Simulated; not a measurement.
# SiS2, a composed functional: a self-consistent calculation at fixed positions

Program: an electronic-structure code (development build), plane waves with its own PAW datasets. The system is an isolated atom, molecule or cluster in a periodic box.

## Input

Lengths are in Å, energies in eV and positions fractional. Keys for the starting density, mixing and convergence are left out.

```yaml
crystal:
  lattice:
    - [9.280854, 0.0, 0.0]
    - [0.0, 9.842064, 0.0]
    - [0.0, 0.0, 9.76955]
  atoms:
    - { symbol: Si, position: [0.409422626, 0.483712471, 0.489936499] }
    - { symbol: S, position: [0.498177737, 0.613923278, 0.611057667] }
    - { symbol: S, position: [0.590577374, 0.386076722, 0.388942333] }
kpoints:
  mp_grid: { grid: [1, 1, 1], shift: [0, 0, 0] }
magnetization:
  spin_polarized: false
scf:
  occupations: { method: gaussian, width: 0.0139 }
hamiltonian:
  pseudopotentials: { kind: paw }
  xc:
    exchange: pbe
    correlation: pbe
    exx: { coeff: 0.114, omega: 0.319 }
basis:
  ecutwfc: 420
```

## Result

- Free energy: -2437.5562 eV per cell, -812.5187 eV per atom (its zero depends on the PAW datasets)
- Valence electrons: 16
- k-points at the start of the run: 1
- Spin: not polarised

Electrons near each atom are the smooth valence density's integral over a sphere (radii in Å: Si 1.40, S 1.32). The spheres may overlap, only waves up to 11 Å⁻¹ are summed, and the values aren't ionic charges.

| Atom | Electrons |
|---|---|
| Si 1 | 3.52 |
| S 2 | 5.32 |
| S 3 | 5.10 |

Long-wave Fourier components of the smooth valence density, as its integral over the cell times exp(-iG·r), in electrons:

| h k l | d, Å | Re | Im |
|---|---|---|---|
| 0 1 0 | 9.842 | -11.7 | -0.36 |
| 0 0 1 | 9.770 | -11.9 | -0.23 |
| 1 0 0 | 9.281 | -13.2 | 1.25 |
| 0 1 1 | 6.934 | 4.40 | 0.45 |
| 0 1 -1 | 6.934 | 13.2 | 0.12 |
| 1 1 0 | 6.752 | 11.4 | -0.80 |
| 1 -1 0 | 6.752 | 7.88 | -0.36 |
| 1 0 1 | 6.729 | 11.5 | -0.90 |
| 1 0 -1 | 6.729 | 7.98 | -0.31 |
| 1 1 1 | 5.555 | -5.93 | -0.42 |
| 1 1 -1 | 5.555 | -11.0 | 1.03 |
| 1 -1 1 | 5.555 | -10.9 | 1.18 |
| 1 -1 -1 | 5.555 | -1.04 | -1.12 |
| 0 2 0 | 4.921 | 3.45 | 0.40 |

A later search on this cell and these settings reached a state 17 meV per atom lower, so the state above isn't the ground state.
